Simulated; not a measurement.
# S4Sr4, PBE: a self-consistent calculation at fixed positions

Program: an electronic-structure code (development build), plane waves with its own PAW datasets. The cell is strained, with displaced atoms. It was generated, and needn't be a real material.

## Input

Lengths are in Å, energies in eV and positions fractional. Keys for the starting density, mixing and convergence are left out.

```yaml
crystal:
  lattice:
    - [-2.909926, 5.826781, 2.925727]
    - [3.071803, -2.83821, 5.862969]
    - [3.036456, 2.941897, 0.069517]
  atoms:
    - { symbol: S, position: [0.004425, 0.027308, 0.014013] }
    - { symbol: S, position: [0.938115, 0.467711, 0.455341] }
    - { symbol: S, position: [0.513296, 0.737056, 0.693399] }
    - { symbol: S, position: [0.480723, 0.236182, 0.271555] }
    - { symbol: Sr, position: [0.285709, 0.421422, 0.831862] }
    - { symbol: Sr, position: [0.247852, 0.867509, 0.393162] }
    - { symbol: Sr, position: [0.748985, 0.134616, 0.671818] }
    - { symbol: Sr, position: [0.750975, 0.647879, 0.192751] }
kpoints:
  mp_grid: { grid: [3, 3, 5], shift: [0.0, 0.5, 0.5] }
magnetization:
  spin_polarized: false
scf:
  occupations: { method: fermi_dirac }
  lower_state_search: "off"
hamiltonian:
  pseudopotentials: { kind: paw }
  xc: pbe
basis:
  ecutwfc: 420
```

## Result

- Free energy: -17799.3711 eV per cell, -2224.9214 eV per atom (its zero depends on the PAW datasets)
- Energy extrapolated to zero smearing: -17799.3711 eV per cell
- Valence electrons: 64
- k-points at the start of the run: 23
- Spin: not polarised

Electrons near each atom are the smooth valence density's integral over a sphere (radii in Å: S 1.32, Sr 1.40). The spheres may overlap, only waves up to 11 Å⁻¹ are summed, and the values aren't ionic charges.

| Atom | Electrons |
|---|---|
| S 1 | 5.37 |
| S 2 | 5.49 |
| S 3 | 5.56 |
| S 4 | 5.39 |
| Sr 5 | 8.15 |
| Sr 6 | 8.06 |
| Sr 7 | 8.17 |
| Sr 8 | 8.30 |

Long-wave Fourier components of the smooth valence density, as the integral over the cell of the density times exp(-iG·r), in electrons:

| h k l | d, Å | Re | Im |
|---|---|---|---|
| 0 1 0 | 7.074 | -1.11 | 0.56 |
| 1 0 0 | 6.736 | -2.00 | 1.95 |
| 1 -1 0 | 5.394 | 0.88 | 0.61 |
| 1 1 0 | 4.487 | 2.52 | -0.92 |
| 0 0 1 | 4.038 | -4.36 | -0.50 |
| 1 0 1 | 4.023 | 3.07 | -3.03 |
| 0 1 1 | 3.662 | 4.40 | -1.81 |
| 0 2 0 | 3.537 | -0.10 | -1.71 |
| 1 -1 1 | 3.517 | -4.16 | 1.39 |
| 1 1 1 | 3.478 | -8.34 | 9.64 |
| 1 -2 0 | 3.397 | -7.74 | -3.64 |
| 0 1 -1 | 3.370 | -7.10 | -1.43 |
| 2 0 0 | 3.368 | -8.64 | 4.54 |
| 2 -1 0 | 3.282 | -1.56 | -1.63 |

This state isn't known to be the ground state.
